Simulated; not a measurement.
# Cs4Si2P4, PBE: a self-consistent calculation at fixed positions

Program: an electronic-structure code (development build), plane waves with its own PAW datasets. The cell is a slab in vacuum. It was generated, and needn't be a real material.

## Input

Lengths are in Å, energies in eV and positions fractional. Keys for the starting density, mixing and convergence are left out.

```yaml
crystal:
  lattice:
    - [7.380492, 0.0, 0.0]
    - [-3.673231, 7.598534, 0.0]
    - [0.0, 0.0, 21.60185455]
  atoms:
    - { symbol: Cs, position: [0.544829, 0.423358, 0.59307996] }
    - { symbol: Cs, position: [0.279493, 0.257018, 0.40823975] }
    - { symbol: Cs, position: [0.956103, 0.592193, 0.45924097] }
    - { symbol: Cs, position: [0.889209, 0.071236, 0.53865906] }
    - { symbol: Si, position: [0.360502, 0.735394, 0.55960755] }
    - { symbol: Si, position: [0.489425, 0.92347, 0.43300066] }
    - { symbol: P, position: [0.36337, 0.986739, 0.52141458] }
    - { symbol: P, position: [0.485527, 0.676007, 0.48473346] }
    - { symbol: P, position: [0.692015, 0.14363, 0.39348474] }
    - { symbol: P, position: [0.126174, 0.557696, 0.60651527] }
kpoints:
  mp_grid: { grid: [3, 3, 1], shift: [0.0, 0.5, 0.0] }
magnetization:
  spin_polarized: false
scf:
  occupations: { method: fermi_dirac }
  lower_state_search: "off"
hamiltonian:
  pseudopotentials: { kind: paw }
  xc: pbe
efield:
  axis: 3
  dipole_correction: true
  amplitude: 0.256
basis:
  ecutwfc: 420
```

## Result

- Free energy: -26978.4279 eV per cell, -2697.8428 eV per atom (its zero depends on the PAW datasets)
- Energy extrapolated to zero smearing: -26978.3398 eV per cell
- Valence electrons: 64
- k-points at the start of the run: 5
- Spin: not polarised

Electrons near each atom are the smooth valence density's integral over a sphere (radii in Å: Cs 1.40, Si 1.40, P 1.39). The spheres may overlap, only waves up to 11 Å⁻¹ are summed, and the values aren't ionic charges.

| Atom | Electrons |
|---|---|
| Cs 1 | 6.69 |
| Cs 2 | 6.68 |
| Cs 3 | 6.70 |
| Cs 4 | 6.70 |
| Si 5 | 4.06 |
| Si 6 | 3.69 |
| P 7 | 4.57 |
| P 8 | 4.76 |
| P 9 | 4.55 |
| P 10 | 4.54 |

Long-wave Fourier components of the smooth valence density, as its integral over the cell times exp(-iG·r), in electrons:

| h k l | d, Å | Re | Im |
|---|---|---|---|
| 0 0 1 | 21.602 | -56.3 | -0.13 |
| 0 0 2 | 10.801 | 37.1 | 0.11 |
| 0 1 0 | 7.598 | -2.61 | -2.61 |
| 0 0 3 | 7.201 | -15.0 | 0.06 |
| 0 1 1 | 7.168 | -2.32 | -4.26 |
| 0 1 -1 | 7.168 | 5.24 | 6.03 |
| 1 0 0 | 6.645 | -6.47 | -3.77 |
| 1 -1 0 | 6.633 | -4.55 | 2.88 |
| 1 0 1 | 6.351 | 5.82 | 3.31 |
| 1 0 -1 | 6.351 | 4.85 | 2.97 |
| 1 -1 1 | 6.341 | 3.54 | -1.99 |
| 1 -1 -1 | 6.341 | 4.54 | -3.53 |
| 0 1 2 | 6.215 | 6.51 | 10.0 |
| 0 1 -2 | 6.215 | -3.83 | -3.46 |

This state isn't known to be the ground state.
